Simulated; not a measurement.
# Au4Pb8, a composed functional: a self-consistent calculation at fixed positions

Program: an electronic-structure code (development build), plane waves with its own PAW datasets. The cell is a known structure type with other elements put in, then strained and with its atoms displaced. It was generated, and needn't be a real material.

## Input

Lengths are in Å, energies in eV and positions fractional. Keys for the starting density, mixing and convergence are left out.

```yaml
crystal:
  lattice:
    - [6.968998, 8.3e-05, 7.4e-05]
    - [8.3e-05, 6.969293, -0.000261]
    - [7.4e-05, -0.000261, 6.969251]
  atoms:
    - { symbol: Au, position: [0.965455, 0.003767, 0.017468] }
    - { symbol: Au, position: [0.500734, 0.01422, 0.511171] }
    - { symbol: Au, position: [0.511929, 0.509376, 0.980566] }
    - { symbol: Au, position: [0.978167, 0.500917, 0.488903] }
    - { symbol: Pb, position: [0.348283, 0.330304, 0.32932] }
    - { symbol: Pb, position: [0.172995, 0.640705, 0.843314] }
    - { symbol: Pb, position: [0.854053, 0.158586, 0.658965] }
    - { symbol: Pb, position: [0.650072, 0.852222, 0.156672] }
    - { symbol: Pb, position: [0.646467, 0.651001, 0.66827] }
    - { symbol: Pb, position: [0.834613, 0.3586, 0.156775] }
    - { symbol: Pb, position: [0.143782, 0.814335, 0.353689] }
    - { symbol: Pb, position: [0.36251, 0.165279, 0.822879] }
kpoints:
  mp_grid: { grid: [3, 3, 3], shift: [0.5, 0.5, 0.5] }
magnetization:
  spin_polarized: false
scf:
  occupations: { method: fermi_dirac }
  lower_state_search: "off"
hamiltonian:
  pseudopotentials: { kind: paw }
  xc: { exchange: { pbe: 0.71, rpw86: 0.29 }, correlation: lyp }
basis:
  ecutwfc: 420
```

## Result

- Free energy: -147953.1288 eV per cell, -12329.4274 eV per atom (its zero depends on the PAW datasets)
- Energy extrapolated to zero smearing: -147953.0277 eV per cell
- Valence electrons: 188
- k-points at the start of the run: 14
- Spin: not polarised

Electrons near each atom are the smooth valence density's integral over a sphere (radii in Å: Au 1.40, Pb 1.40). The spheres may overlap, only waves up to 11 Å⁻¹ are summed, and the values aren't ionic charges.

| Atom | Electrons |
|---|---|
| Au 1 | 17.91 |
| Au 2 | 17.98 |
| Au 3 | 18.06 |
| Au 4 | 18.00 |
| Pb 5 | 12.01 |
| Pb 6 | 12.01 |
| Pb 7 | 12.03 |
| Pb 8 | 12.07 |
| Pb 9 | 12.09 |
| Pb 10 | 12.08 |
| Pb 11 | 12.03 |
| Pb 12 | 12.07 |

Long-wave Fourier components of the smooth valence density, as its integral over the cell times exp(-iG·r), in electrons:

| h k l | d, Å | Re | Im |
|---|---|---|---|
| 0 1 0 | 6.969 | -3.52 | -1.40 |
| 0 0 1 | 6.969 | -0.33 | 1.45 |
| 1 0 0 | 6.969 | -3.20 | 7.60 |
| 0 1 -1 | 4.928 | -2.70 | 2.87 |
| 1 1 0 | 4.928 | -0.36 | 3.52 |
| 1 0 1 | 4.928 | -0.78 | -3.29 |
| 1 -1 0 | 4.928 | -2.04 | 0.35 |
| 1 0 -1 | 4.928 | -3.88 | 11.0 |
| 0 1 1 | 4.928 | -0.47 | 0.32 |
| 1 1 -1 | 4.024 | 41.5 | -0.49 |
| 1 -1 1 | 4.024 | 42.3 | 9.99 |
| 1 1 1 | 4.024 | 46.0 | 3.26 |
| 1 -1 -1 | 4.024 | 46.6 | 6.72 |
| 0 2 0 | 3.485 | 25.6 | -6.45 |

This state isn't known to be the ground state.
